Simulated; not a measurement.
# Pb2Ba, PBE: a self-consistent calculation at fixed positions

Program: an electronic-structure code (development build), plane waves with its own PAW datasets. The cell is a known structure type with other elements put in, then strained and with its atoms displaced. It was generated, and needn't be a real material.

## Input

Lengths are in Å, energies in eV and positions fractional. Keys for the starting density, mixing and convergence are left out.

```yaml
crystal:
  lattice:
    - [5.342686, 0.006016, 0.014161]
    - [-2.666133, 4.604154, -0.003445]
    - [0.013432, 0.003982, 5.112031]
  atoms:
    - { symbol: Pb, position: [0.348661, 0.688267, 0.521423] }
    - { symbol: Pb, position: [0.669152, 0.352323, 0.484412] }
    - { symbol: Ba, position: [0.965811, 0.990619, 0.985686] }
kpoints:
  mp_grid: { grid: [4, 4, 4], shift: [0.0, 0.5, 0.5] }
magnetization:
  spin_polarized: false
scf:
  occupations: { method: fermi_dirac }
  lower_state_search: "off"
hamiltonian:
  pseudopotentials: { kind: paw }
  xc: pbe
basis:
  ecutwfc: 420
```

## Result

- Free energy: -29763.5076 eV per cell, -9921.1692 eV per atom (its zero depends on the PAW datasets)
- Energy extrapolated to zero smearing: -29763.4614 eV per cell
- Valence electrons: 38
- k-points at the start of the run: 32
- Spin: not polarised

Electrons near each atom are the smooth valence density's integral over a sphere (radii in Å: Pb 1.40, Ba 1.40). The spheres may overlap, only waves up to 11 Å⁻¹ are summed, and the values aren't ionic charges.

| Atom | Electrons |
|---|---|
| Pb 1 | 12.05 |
| Pb 2 | 12.05 |
| Ba 3 | 7.31 |

Long-wave Fourier components of the smooth valence density, as its integral over the cell times exp(-iG·r), in electrons:

| h k l | d, Å | Re | Im |
|---|---|---|---|
| 0 0 1 | 5.112 | -15.4 | 0.98 |
| 1 0 0 | 4.626 | -5.42 | 1.90 |
| 1 -1 0 | 4.617 | -4.03 | 0.21 |
| 0 1 0 | 4.607 | -4.36 | 1.67 |
| 1 0 1 | 3.439 | 14.7 | 0.46 |
| 1 -1 1 | 3.433 | 10.3 | 1.35 |
| 0 1 1 | 3.425 | 10.7 | -0.34 |
| 1 0 -1 | 3.421 | 11.5 | 0.24 |
| 1 -1 -1 | 3.420 | 13.8 | 1.14 |
| 0 1 -1 | 3.420 | 14.1 | -1.23 |
| 2 -1 0 | 2.671 | 15.5 | 1.19 |
| 1 1 0 | 2.665 | 15.4 | -1.64 |
| 1 -2 0 | 2.660 | 15.4 | 2.82 |
| 0 0 2 | 2.556 | 14.3 | -0.02 |

This state isn't known to be the ground state.
